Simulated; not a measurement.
# Pb4As2O6Cl4, PBE: a self-consistent calculation at fixed positions

Program: an electronic-structure code (development build), plane waves with its own PAW datasets. The cell is strained, with displaced atoms. It was generated, and needn't be a real material.

## Input

Lengths are in Å, energies in eV and positions fractional. Keys for the starting density, mixing and convergence are left out.

```yaml
crystal:
  lattice:
    - [6.206747, -0.051583, -0.025845]
    - [-0.044461, 5.588099, 0.030702]
    - [-0.145827, 0.052538, 9.341968]
  atoms:
    - { symbol: Pb, position: [0.278727, 0.2501, 0.442803] }
    - { symbol: Pb, position: [0.714846, 0.757794, 0.555449] }
    - { symbol: Pb, position: [0.530594, 0.248694, 0.836433] }
    - { symbol: Pb, position: [0.460192, 0.747175, 0.1606] }
    - { symbol: As, position: [0.778617, 0.242458, 0.311155] }
    - { symbol: As, position: [0.228451, 0.755748, 0.681538] }
    - { symbol: O, position: [0.740377, 0.253454, 0.125416] }
    - { symbol: O, position: [0.266823, 0.754796, 0.886654] }
    - { symbol: O, position: [0.593709, 0.018592, 0.348205] }
    - { symbol: O, position: [0.406385, 0.520593, 0.64929] }
    - { symbol: O, position: [0.40944, 0.989959, 0.647009] }
    - { symbol: O, position: [0.602299, 0.485076, 0.350917] }
    - { symbol: Cl, position: [0.236313, 0.256846, 0.102103] }
    - { symbol: Cl, position: [0.761466, 0.747325, 0.895742] }
    - { symbol: Cl, position: [0.894882, 0.242996, 0.659178] }
    - { symbol: Cl, position: [0.115891, 0.744058, 0.337477] }
kpoints:
  mp_grid: { grid: [3, 3, 2], shift: [0.5, 0.0, 0.0] }
magnetization:
  spin_polarized: false
scf:
  occupations: { method: fermi_dirac }
  lower_state_search: "off"
hamiltonian:
  pseudopotentials: { kind: paw }
  xc: pbe
basis:
  ecutwfc: 420
```

## Result

- Free energy: -65061.4028 eV per cell, -4066.3377 eV per atom (its zero depends on the PAW datasets)
- Energy extrapolated to zero smearing: -65061.2581 eV per cell
- Valence electrons: 150
- k-points at the start of the run: 10
- Spin: not polarised

Electrons near each atom are the smooth valence density's integral over a sphere (radii in Å: Pb 1.40, As 1.40, O 0.95, Cl 1.28). The spheres may overlap, only waves up to 11 Å⁻¹ are summed, and the values aren't ionic charges.

| Atom | Electrons |
|---|---|
| Pb 1 | 11.80 |
| Pb 2 | 11.82 |
| Pb 3 | 11.76 |
| Pb 4 | 11.77 |
| As 5 | 15.45 |
| As 6 | 15.11 |
| O 7 | 5.57 |
| O 8 | 5.44 |
| O 9 | 5.75 |
| O 10 | 5.72 |
| O 11 | 5.75 |
| O 12 | 5.68 |
| Cl 13 | 6.11 |
| Cl 14 | 6.10 |
| Cl 15 | 6.20 |
| Cl 16 | 6.21 |

Long-wave Fourier components of the smooth valence density, as its integral over the cell times exp(-iG·r), in electrons:

| h k l | d, Å | Re | Im |
|---|---|---|---|
| 0 0 1 | 9.341 | -23.5 | -0.70 |
| 1 0 0 | 6.205 | -32.4 | -0.75 |
| 0 1 0 | 5.587 | 1.25 | -0.11 |
| 1 0 -1 | 5.216 | -18.4 | 0.88 |
| 1 0 1 | 5.122 | 13.7 | -1.11 |
| 0 1 1 | 4.818 | -19.9 | 0.85 |
| 0 1 -1 | 4.772 | 17.5 | -0.88 |
| 0 0 2 | 4.670 | -17.6 | -1.00 |
| 1 -1 0 | 4.186 | -16.4 | 1.82 |
| 1 1 0 | 4.119 | 16.2 | -0.63 |
| 1 -1 -1 | 3.851 | -16.6 | -1.93 |
| 1 -1 1 | 3.789 | 4.18 | 0.43 |
| 1 1 -1 | 3.776 | 15.4 | 0.77 |
| 1 0 -2 | 3.767 | 17.2 | -1.57 |

This state isn't known to be the ground state.
